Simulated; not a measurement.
# Hg4As6I2, a composed functional: a self-consistent calculation at fixed positions

Program: an electronic-structure code (development build), plane waves with its own PAW datasets. The cell is a slab in vacuum. It was generated, and needn't be a real material.

## Input

Lengths are in Å, energies in eV and positions fractional. Keys for the starting density, mixing and convergence are left out.

```yaml
crystal:
  lattice:
    - [6.363712, 0.0, 0.0]
    - [0.789032, 7.79304, 0.0]
    - [0.0, 0.0, 22.33046274]
  atoms:
    - { symbol: Hg, position: [0.108306, 0.737809, 0.38064594] }
    - { symbol: Hg, position: [0.467581, 0.876658, 0.52640332] }
    - { symbol: Hg, position: [0.886058, 0.316873, 0.44630282] }
    - { symbol: Hg, position: [0.269944, 0.330172, 0.57454446] }
    - { symbol: As, position: [0.931492, 0.146527, 0.59790147] }
    - { symbol: As, position: [0.74386, 0.545265, 0.53506198] }
    - { symbol: As, position: [0.844139, 0.020577, 0.50999296] }
    - { symbol: As, position: [0.033146, 0.611402, 0.57709172] }
    - { symbol: As, position: [0.113722, 0.873724, 0.50054397] }
    - { symbol: As, position: [0.638103, 0.351513, 0.61935406] }
    - { symbol: I, position: [0.638237, 0.785106, 0.39457206] }
    - { symbol: I, position: [0.300828, 0.291744, 0.45337749] }
kpoints:
  mp_grid: { grid: [3, 3, 1], shift: [0.0, 0.0, 0.0] }
magnetization:
  spin_polarized: false
scf:
  occupations: { method: fermi_dirac, width: 0.1285 }
  lower_state_search: "off"
hamiltonian:
  pseudopotentials: { kind: paw }
  xc:
    exchange: { pbe: { weight: 1.0, kappa: 0.688, mu: 0.1383 } }
    correlation: pbe
efield:
  axis: 3
  dipole_correction: true
basis:
  ecutwfc: 420
```

## Result

- Free energy: -98450.8899 eV per cell, -8204.2408 eV per atom (its zero depends on the PAW datasets)
- Energy extrapolated to zero smearing: -98450.7374 eV per cell
- Valence electrons: 204
- k-points at the start of the run: 5
- Spin: not polarised

Electrons near each atom are the smooth valence density's integral over a sphere (radii in Å: Hg 1.40, As 1.40, I 1.40). The spheres may overlap, only waves up to 11 Å⁻¹ are summed, and the values aren't ionic charges.

| Atom | Electrons |
|---|---|
| Hg 1 | 18.45 |
| Hg 2 | 18.63 |
| Hg 3 | 18.58 |
| Hg 4 | 18.72 |
| As 5 | 14.12 |
| As 6 | 14.15 |
| As 7 | 14.68 |
| As 8 | 14.14 |
| As 9 | 14.66 |
| As 10 | 14.02 |
| I 11 | 15.03 |
| I 12 | 15.15 |

Long-wave Fourier components of the smooth valence density, as the integral over the cell of the density times exp(-iG·r), in electrons:

| h k l | d, Å | Re | Im |
|---|---|---|---|
| 0 0 1 | 22.331 | -180 | 6.82 |
| 0 0 2 | 11.165 | 119 | -13.9 |
| 0 1 0 | 7.793 | -5.62 | -2.72 |
| 0 0 3 | 7.444 | -48.4 | 20.1 |
| 0 1 1 | 7.358 | 28.4 | -3.27 |
| 0 1 -1 | 7.358 | -23.7 | 10.9 |
| 0 1 2 | 6.390 | -28.6 | 5.05 |
| 0 1 -2 | 6.390 | 40.6 | -16.0 |
| 1 0 0 | 6.331 | 27.1 | 5.52 |
| 1 0 1 | 6.091 | -28.6 | -6.79 |
| 1 0 -1 | 6.091 | -18.9 | -1.50 |
| 0 0 4 | 5.583 | -5.67 | -23.6 |
| 1 0 2 | 5.508 | 20.7 | 3.90 |
| 1 0 -2 | 5.508 | 9.58 | -1.91 |

This state isn't known to be the ground state.
